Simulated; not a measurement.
# Li2SnAu, a composed functional: a self-consistent calculation at fixed positions

Program: an electronic-structure code (development build), plane waves with its own PAW datasets. The cell is a known structure type with other elements put in, at an estimated volume. It was generated, and needn't be a real material.

## Input

Lengths are in Å, energies in eV and positions fractional. Keys for the starting density, mixing and convergence are left out.

```yaml
crystal:
  lattice:
    - [0.0, 3.196198, 3.196198]
    - [3.196198, 0.0, 3.196198]
    - [3.196198, 3.196198, 0.0]
  atoms:
    - { symbol: Li, position: [0.25, 0.25, 0.25] }
    - { symbol: Li, position: [0.5, 0.5, 0.5] }
    - { symbol: Sn, position: [0.0, 0.0, 0.0] }
    - { symbol: Au, position: [0.75, 0.75, 0.75] }
kpoints:
  mp_grid: { grid: [5, 5, 5], shift: [0.0, 0.0, 0.0] }
magnetization:
  spin_polarized: false
scf:
  occupations: { method: cold, width: 0.0157 }
  lower_state_search: "off"
hamiltonian:
  pseudopotentials: { kind: paw }
  xc: { exchange: pbe, correlation: vwn5 }
basis:
  ecutwfc: 420
```

## Result

- Free energy: -19741.2437 eV per cell, -4935.3109 eV per atom (its zero depends on the PAW datasets)
- Energy extrapolated to zero smearing: -19741.2436 eV per cell
- Valence electrons: 39
- k-points at the start of the run: 10
- Spin: not polarised

Electrons near each atom are the smooth valence density's integral over a sphere (radii in Å: Li 1.40, Sn 1.40, Au 1.40). The spheres may overlap, only waves up to 11 Å⁻¹ are summed, and the values aren't ionic charges.

| Atom | Electrons |
|---|---|
| Li 1 | 2.78 |
| Li 2 | 2.79 |
| Sn 3 | 12.44 |
| Au 4 | 18.01 |

Long-wave Fourier components of the smooth valence density, as its integral over the cell times exp(-iG·r), in electrons:

| h k l | d, Å | Re | Im |
|---|---|---|---|
| 0 0 1 | 3.691 | 7.49 | 11.7 |
| 0 1 0 | 3.691 | 7.49 | 11.7 |
| 1 0 0 | 3.691 | 7.49 | 11.7 |
| 1 1 1 | 3.691 | 7.49 | -11.7 |
| 0 1 1 | 3.196 | -3.73 | 0.00 |
| 1 0 1 | 3.196 | -3.73 | 0.00 |
| 1 1 0 | 3.196 | -3.73 | 0.00 |
| 0 1 -1 | 2.260 | 17.7 | 0.00 |
| 1 0 -1 | 2.260 | 17.7 | 0.00 |
| 1 1 2 | 2.260 | 17.7 | 0.00 |
| 1 2 1 | 2.260 | 17.7 | 0.00 |
| 1 -1 0 | 2.260 | 17.7 | 0.00 |
| 2 1 1 | 2.260 | 17.7 | 0.00 |
| 1 1 -1 | 1.927 | 3.48 | 5.09 |

This state isn't known to be the ground state.
